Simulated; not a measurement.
# LuS2Hg, PBE: a self-consistent calculation at fixed positions

Program: an electronic-structure code (development build), plane waves with its own PAW datasets. The cell is a known structure type with other elements put in, then strained and with its atoms displaced. It was generated, and needn't be a real material.

## Input

Lengths are in Å, energies in eV and positions fractional. Keys for the starting density, mixing and convergence are left out.

```yaml
crystal:
  lattice:
    - [3.978614, 0.007872, -0.00534]
    - [-1.982489, 3.42929, -0.002366]
    - [-1.995995, 1.130714, 6.616923]
  atoms:
    - { symbol: Lu, position: [0.987967, 0.028951, 0.988446] }
    - { symbol: S, position: [0.324584, 0.785415, 0.770165] }
    - { symbol: S, position: [0.765338, 0.227891, 0.258273] }
    - { symbol: Hg, position: [0.431102, 0.481212, 0.466185] }
kpoints:
  mp_grid: { grid: [5, 5, 3], shift: [0.5, 0.0, 0.0] }
magnetization:
  spin_polarized: false
scf:
  occupations: { method: fermi_dirac, width: 0.121 }
  lower_state_search: "off"
hamiltonian:
  pseudopotentials: { kind: paw }
  xc: pbe
basis:
  ecutwfc: 420
```

## Result

- Free energy: -30353.6000 eV per cell, -7588.4000 eV per atom (its zero depends on the PAW datasets)
- Energy extrapolated to zero smearing: -30353.5449 eV per cell
- Valence electrons: 57
- k-points at the start of the run: 38
- Spin: not polarised

Electrons near each atom are the smooth valence density's integral over a sphere (radii in Å: Lu 1.40, S 1.32, Hg 1.40). The spheres may overlap, only waves up to 11 Å⁻¹ are summed, and the values aren't ionic charges.

| Atom | Electrons |
|---|---|
| Lu 1 | 22.81 |
| S 2 | 5.38 |
| S 3 | 5.38 |
| Hg 4 | 18.58 |

Long-wave Fourier components of the smooth valence density, as its integral over the cell times exp(-iG·r), in electrons:

| h k l | d, Å | Re | Im |
|---|---|---|---|
| 0 0 1 | 6.616 | 5.39 | -2.14 |
| 1 0 0 | 3.395 | 4.56 | -4.01 |
| 1 -1 -1 | 3.387 | 4.09 | 2.06 |
| 0 1 0 | 3.385 | 5.49 | -4.92 |
| 0 0 2 | 3.308 | 24.2 | 9.27 |
| 1 0 -1 | 3.261 | 25.0 | 4.15 |
| 1 -1 0 | 3.247 | 24.1 | 10.2 |
| 0 1 1 | 3.242 | 24.5 | 3.12 |
| 0 1 -1 | 2.827 | 32.6 | -5.07 |
| 1 0 1 | 2.827 | 30.1 | 7.88 |
| 1 -1 -2 | 2.826 | 33.0 | 0.25 |
| 1 0 -2 | 2.608 | 5.04 | -1.18 |
| 1 -1 1 | 2.597 | 5.12 | -0.30 |
| 0 1 2 | 2.593 | 5.22 | -5.98 |

This state isn't known to be the ground state.
